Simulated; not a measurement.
# Pt2NbCl6, r2SCAN: a self-consistent calculation at fixed positions

Program: an electronic-structure code (development build), plane waves with its own PAW datasets. The cell is a slab in vacuum. It was generated, and needn't be a real material.

## Input

Lengths are in Å, energies in eV and positions fractional. Keys for the starting density, mixing and convergence are left out.

```yaml
crystal:
  lattice:
    - [6.768385, 0.0, 0.0]
    - [-3.43629, -5.762792, 0.0]
    - [0.0, 0.0, 16.813052]
  atoms:
    - { symbol: Pt, position: [0.59039, 0.366062, 0.107377] }
    - { symbol: Pt, position: [0.945156, 0.03929, 0.299711] }
    - { symbol: Nb, position: [0.0027, 0.064358, 0.047965] }
    - { symbol: Cl, position: [0.925852, 0.520159, 0.304892] }
    - { symbol: Cl, position: [0.420963, 0.086219, 0.294016] }
    - { symbol: Cl, position: [0.634171, 0.872097, 0.116358] }
    - { symbol: Cl, position: [0.15492, 0.3571, 0.114733] }
    - { symbol: Cl, position: [0.119177, 0.888894, 0.125475] }
    - { symbol: Cl, position: [0.441494, 0.510474, 0.298578] }
kpoints:
  mp_grid: { grid: [3, 3, 1], shift: [0.0, 0.0, 0.0] }
magnetization:
  spin_polarized: false
scf:
  occupations: { method: gaussian, width: 0.0481 }
  lower_state_search: "off"
hamiltonian:
  pseudopotentials: { kind: paw }
  xc: r2scan
basis:
  ecutwfc: 500
```

## Result

- Free energy: -36129.9490 eV per cell, -4014.4388 eV per atom (its zero depends on the PAW datasets)
- Energy extrapolated to zero smearing: -36129.9348 eV per cell
- Valence electrons: 91
- k-points at the start of the run: 5
- Spin: not polarised

Electrons near each atom are the smooth valence density's integral over a sphere (radii in Å: Pt 1.40, Nb 1.40, Cl 1.28). The spheres may overlap, only waves up to 11 Å⁻¹ are summed, and the values aren't ionic charges.

| Atom | Electrons |
|---|---|
| Pt 1 | 16.55 |
| Pt 2 | 16.35 |
| Nb 3 | 11.71 |
| Cl 4 | 5.96 |
| Cl 5 | 5.95 |
| Cl 6 | 6.15 |
| Cl 7 | 6.42 |
| Cl 8 | 6.27 |
| Cl 9 | 5.96 |

Long-wave Fourier components of the smooth valence density, as its integral over the cell times exp(-iG·r), in electrons:

| h k l | d, Å | Re | Im |
|---|---|---|---|
| 0 0 1 | 16.813 | 29.0 | -65.3 |
| 0 0 2 | 8.406 | -14.6 | -21.1 |
| 1 -1 0 | 5.859 | 25.3 | -3.29 |
| 1 0 0 | 5.813 | 9.86 | 6.74 |
| 0 1 0 | 5.763 | 12.2 | -18.0 |
| 0 0 3 | 5.604 | 15.1 | -16.1 |
| 1 -1 1 | 5.533 | 7.70 | -20.8 |
| 1 -1 -1 | 5.533 | 12.4 | 11.1 |
| 1 0 1 | 5.494 | 3.69 | -3.91 |
| 1 0 -1 | 5.494 | -6.12 | 8.14 |
| 0 1 1 | 5.452 | -9.11 | -16.6 |
| 0 1 -1 | 5.452 | 13.3 | -1.20 |
| 1 -1 2 | 4.807 | -8.54 | -5.80 |
| 1 -1 -2 | 4.807 | 8.63 | 3.34 |

This state isn't known to be the ground state.
